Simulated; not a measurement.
# Ni4As4S4, a composed functional: a self-consistent calculation at fixed positions

Program: an electronic-structure code (development build), plane waves with its own PAW datasets. The cell is strained, with displaced atoms. It was generated, and needn't be a real material.

## Input

Lengths are in Å, energies in eV and positions fractional. Keys for the starting density, mixing and convergence are left out.

```yaml
crystal:
  lattice:
    - [5.781487, 0.001743, -0.004552]
    - [0.001743, 5.839583, -0.033048]
    - [-0.004552, -0.033048, 5.813497]
  atoms:
    - { symbol: Ni, position: [0.000446, 0.973276, 0.028957] }
    - { symbol: Ni, position: [0.45503, 0.025143, 0.515323] }
    - { symbol: Ni, position: [0.504988, 0.517134, 0.948024] }
    - { symbol: Ni, position: [0.001609, 0.483055, 0.536802] }
    - { symbol: As, position: [0.682824, 0.55493, 0.613924] }
    - { symbol: As, position: [0.883935, 0.378867, 0.128008] }
    - { symbol: As, position: [0.097348, 0.870933, 0.371739] }
    - { symbol: As, position: [0.345202, 0.134418, 0.877668] }
    - { symbol: S, position: [0.38285, 0.37805, 0.341358] }
    - { symbol: S, position: [0.129339, 0.624755, 0.875673] }
    - { symbol: S, position: [0.854606, 0.126211, 0.672569] }
    - { symbol: S, position: [0.619529, 0.822031, 0.122504] }
kpoints:
  mp_grid: { grid: [3, 3, 3], shift: [0.5, 0.0, 0.0] }
magnetization:
  spin_polarized: false
scf:
  occupations: { method: fermi_dirac }
  lower_state_search: "off"
hamiltonian:
  pseudopotentials: { kind: paw }
  xc: { exchange: r2scan, correlation: pbe }
basis:
  ecutwfc: 500
```

## Result

- Free energy: -46458.6290 eV per cell, -3871.5524 eV per atom (its zero depends on the PAW datasets)
- Energy extrapolated to zero smearing: -46458.5285 eV per cell
- Valence electrons: 156
- k-points at the start of the run: 14
- Spin: not polarised

Electrons near each atom are the smooth valence density's integral over a sphere (radii in Å: Ni 1.38, As 1.40, S 1.32). The spheres may overlap, only waves up to 11 Å⁻¹ are summed, and the values aren't ionic charges.

| Atom | Electrons |
|---|---|
| Ni 1 | 18.00 |
| Ni 2 | 17.61 |
| Ni 3 | 18.11 |
| Ni 4 | 18.34 |
| As 5 | 14.51 |
| As 6 | 13.88 |
| As 7 | 14.06 |
| As 8 | 13.99 |
| S 9 | 5.31 |
| S 10 | 5.44 |
| S 11 | 5.31 |
| S 12 | 5.34 |

Long-wave Fourier components of the smooth valence density, as the integral over the cell of the density times exp(-iG·r), in electrons:

| h k l | d, Å | Re | Im |
|---|---|---|---|
| 0 1 0 | 5.839 | -5.69 | -3.77 |
| 0 0 1 | 5.813 | 0.89 | 6.72 |
| 1 0 0 | 5.782 | 7.54 | -1.62 |
| 0 1 -1 | 4.143 | -2.81 | 3.84 |
| 1 1 0 | 4.110 | 0.21 | -19.0 |
| 1 -1 0 | 4.107 | 2.99 | -30.0 |
| 1 0 -1 | 4.103 | -0.87 | 18.2 |
| 0 1 1 | 4.097 | 7.24 | -15.4 |
| 1 0 1 | 4.096 | -1.47 | -18.7 |
| 1 1 -1 | 3.370 | 33.0 | 13.1 |
| 1 -1 1 | 3.365 | 42.4 | 14.8 |
| 1 -1 -1 | 3.344 | 35.3 | 4.90 |
| 1 1 1 | 3.341 | 38.3 | -10.5 |
| 0 2 0 | 2.920 | 56.7 | 3.18 |

This state isn't known to be the ground state. Spin polarisation was switched off, and a magnetic state may lie much lower.
